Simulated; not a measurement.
# Sr4Pt4Si4, a composed functional: a self-consistent calculation at fixed positions

Program: an electronic-structure code (development build), plane waves with its own PAW datasets. The cell is a known structure type with other elements put in, then strained and with its atoms displaced. It was generated, and needn't be a real material.

## Input

Lengths are in Å, energies in eV and positions fractional. Keys for the starting density, mixing and convergence are left out.

```yaml
crystal:
  lattice:
    - [7.267007, -0.000756, 0.004494]
    - [-0.00045, 4.298324, -0.016106]
    - [0.005157, -0.031039, 8.309547]
  atoms:
    - { symbol: Sr, position: [0.035811, 0.236422, 0.173656] }
    - { symbol: Sr, position: [0.493572, 0.755856, 0.67938] }
    - { symbol: Sr, position: [0.537557, 0.252008, 0.320611] }
    - { symbol: Sr, position: [0.983949, 0.781053, 0.845869] }
    - { symbol: Pt, position: [0.184773, 0.294126, 0.544663] }
    - { symbol: Pt, position: [0.34284, 0.732293, 0.057156] }
    - { symbol: Pt, position: [0.639618, 0.261483, 0.940632] }
    - { symbol: Pt, position: [0.862105, 0.737755, 0.42969] }
    - { symbol: Si, position: [0.766295, 0.228711, 0.636714] }
    - { symbol: Si, position: [0.723602, 0.726094, 0.120873] }
    - { symbol: Si, position: [0.277213, 0.201438, 0.852575] }
    - { symbol: Si, position: [0.233369, 0.717873, 0.350861] }
kpoints:
  mp_grid: { grid: [3, 4, 2], shift: [0.5, 0.5, 0.0] }
magnetization:
  spin_polarized: false
scf:
  occupations: { method: fermi_dirac }
  lower_state_search: "off"
hamiltonian:
  pseudopotentials: { kind: paw }
  xc: { exchange: r2scan, correlation: pbesol }
basis:
  ecutwfc: 500
```

## Result

- Free energy: -67019.8449 eV per cell, -5584.9871 eV per atom (its zero depends on the PAW datasets)
- Energy extrapolated to zero smearing: -67019.7335 eV per cell
- Valence electrons: 128
- k-points at the start of the run: 12
- Spin: not polarised

Electrons near each atom are the smooth valence density's integral over a sphere (radii in Å: Sr 1.40, Pt 1.40, Si 1.40). The spheres may overlap, only waves up to 11 Å⁻¹ are summed, and the values aren't ionic charges.

| Atom | Electrons |
|---|---|
| Sr 1 | 8.16 |
| Sr 2 | 8.18 |
| Sr 3 | 8.15 |
| Sr 4 | 8.16 |
| Pt 5 | 16.90 |
| Pt 6 | 16.93 |
| Pt 7 | 16.93 |
| Pt 8 | 16.84 |
| Si 9 | 3.16 |
| Si 10 | 3.27 |
| Si 11 | 3.28 |
| Si 12 | 3.35 |

Long-wave Fourier components of the smooth valence density, as its integral over the cell times exp(-iG·r), in electrons:

| h k l | d, Å | Re | Im |
|---|---|---|---|
| 0 0 1 | 8.309 | 1.78 | -2.64 |
| 1 0 0 | 7.267 | -2.82 | -3.03 |
| 1 0 1 | 5.473 | -19.3 | -2.68 |
| 1 0 -1 | 5.467 | -18.5 | 4.93 |
| 0 1 0 | 4.298 | -5.32 | 0.35 |
| 0 0 2 | 4.155 | 25.5 | 4.14 |
| 0 1 -1 | 3.829 | -0.05 | -0.17 |
| 0 1 1 | 3.806 | 6.34 | 2.82 |
| 1 -1 0 | 3.700 | 1.54 | -1.74 |
| 1 1 0 | 3.699 | -0.05 | 7.22 |
| 2 0 0 | 3.634 | -3.40 | -0.98 |
| 1 0 2 | 3.609 | -23.5 | -0.24 |
| 1 0 -2 | 3.605 | 23.7 | -7.56 |
| 1 -1 1 | 3.389 | -28.1 | -1.87 |

This state isn't known to be the ground state.
